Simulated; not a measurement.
# Sn2Te6Li4, a composed functional: a self-consistent calculation at fixed positions

Program: an electronic-structure code (development build), plane waves with its own PAW datasets. The cell is a known structure type with other elements put in, then strained and with its atoms displaced. It was generated, and needn't be a real material.

## Input

Lengths are in Å, energies in eV and positions fractional. Keys for the starting density, mixing and convergence are left out.

```yaml
crystal:
  lattice:
    - [-0.029405, 7.513158, 0.005999]
    - [6.53344, -3.782101, 0.035951]
    - [4.119863, -0.021833, -6.895733]
  atoms:
    - { symbol: Sn, position: [0.197392, 0.581678, 0.807911] }
    - { symbol: Sn, position: [0.320649, 0.475594, 0.352288] }
    - { symbol: Te, position: [0.179855, 0.198238, 0.729587] }
    - { symbol: Te, position: [0.050798, 0.265408, 0.210943] }
    - { symbol: Te, position: [0.527715, 0.8642, 0.716796] }
    - { symbol: Te, position: [0.285049, 0.834823, 0.215324] }
    - { symbol: Te, position: [0.835542, 0.515454, 0.758888] }
    - { symbol: Te, position: [0.69118, 0.529215, 0.260524] }
    - { symbol: Li, position: [0.507699, 0.166161, 0.839663] }
    - { symbol: Li, position: [0.579561, 0.04722, 0.381991] }
    - { symbol: Li, position: [0.791125, 0.735683, 0.905058] }
    - { symbol: Li, position: [0.975596, 0.791174, 0.356349] }
kpoints:
  mp_grid: { grid: [3, 3, 3], shift: [0.0, 0.5, 0.5] }
magnetization:
  spin_polarized: false
scf:
  occupations: { method: fermi_dirac, width: 0.017 }
  lower_state_search: "off"
hamiltonian:
  pseudopotentials: { kind: paw }
  xc: { exchange: { pbe: 0.51, slater: 0.49 }, correlation: pbe }
basis:
  ecutwfc: 420
```

## Result

- Free energy: -53915.8769 eV per cell, -4492.9897 eV per atom (its zero depends on the PAW datasets)
- Energy extrapolated to zero smearing: -53915.8769 eV per cell
- Valence electrons: 136
- k-points at the start of the run: 14
- Spin: not polarised

Electrons near each atom are the smooth valence density's integral over a sphere (radii in Å: Sn 1.40, Te 1.40, Li 1.40). The spheres may overlap, only waves up to 11 Å⁻¹ are summed, and the values aren't ionic charges.

| Atom | Electrons |
|---|---|
| Sn 1 | 12.74 |
| Sn 2 | 12.54 |
| Te 3 | 14.16 |
| Te 4 | 14.26 |
| Te 5 | 14.64 |
| Te 6 | 14.26 |
| Te 7 | 14.28 |
| Te 8 | 14.23 |
| Li 9 | 2.95 |
| Li 10 | 2.84 |
| Li 11 | 2.91 |
| Li 12 | 2.99 |

Long-wave Fourier components of the smooth valence density, as its integral over the cell times exp(-iG·r), in electrons:

| h k l | d, Å | Re | Im |
|---|---|---|---|
| 0 0 1 | 6.920 | -1.35 | 1.72 |
| 1 -1 0 | 6.262 | -4.85 | 11.2 |
| 1 0 0 | 6.228 | 1.62 | -21.0 |
| 0 1 1 | 6.148 | -2.15 | 7.86 |
| 0 1 0 | 5.616 | -25.6 | 5.27 |
| 1 -1 -1 | 5.484 | -5.47 | 4.97 |
| 1 0 1 | 5.450 | 4.04 | 0.64 |
| 1 -1 1 | 4.099 | -8.59 | -11.2 |
| 1 0 -1 | 4.094 | 11.7 | 0.13 |
| 0 1 2 | 3.985 | 12.2 | -22.2 |
| 1 -2 -1 | 3.773 | 21.8 | -52.6 |
| 2 -1 0 | 3.756 | 41.3 | 1.32 |
| 1 1 1 | 3.747 | -4.62 | -35.1 |
| 0 1 -1 | 3.564 | 2.48 | -3.37 |

This state isn't known to be the ground state.
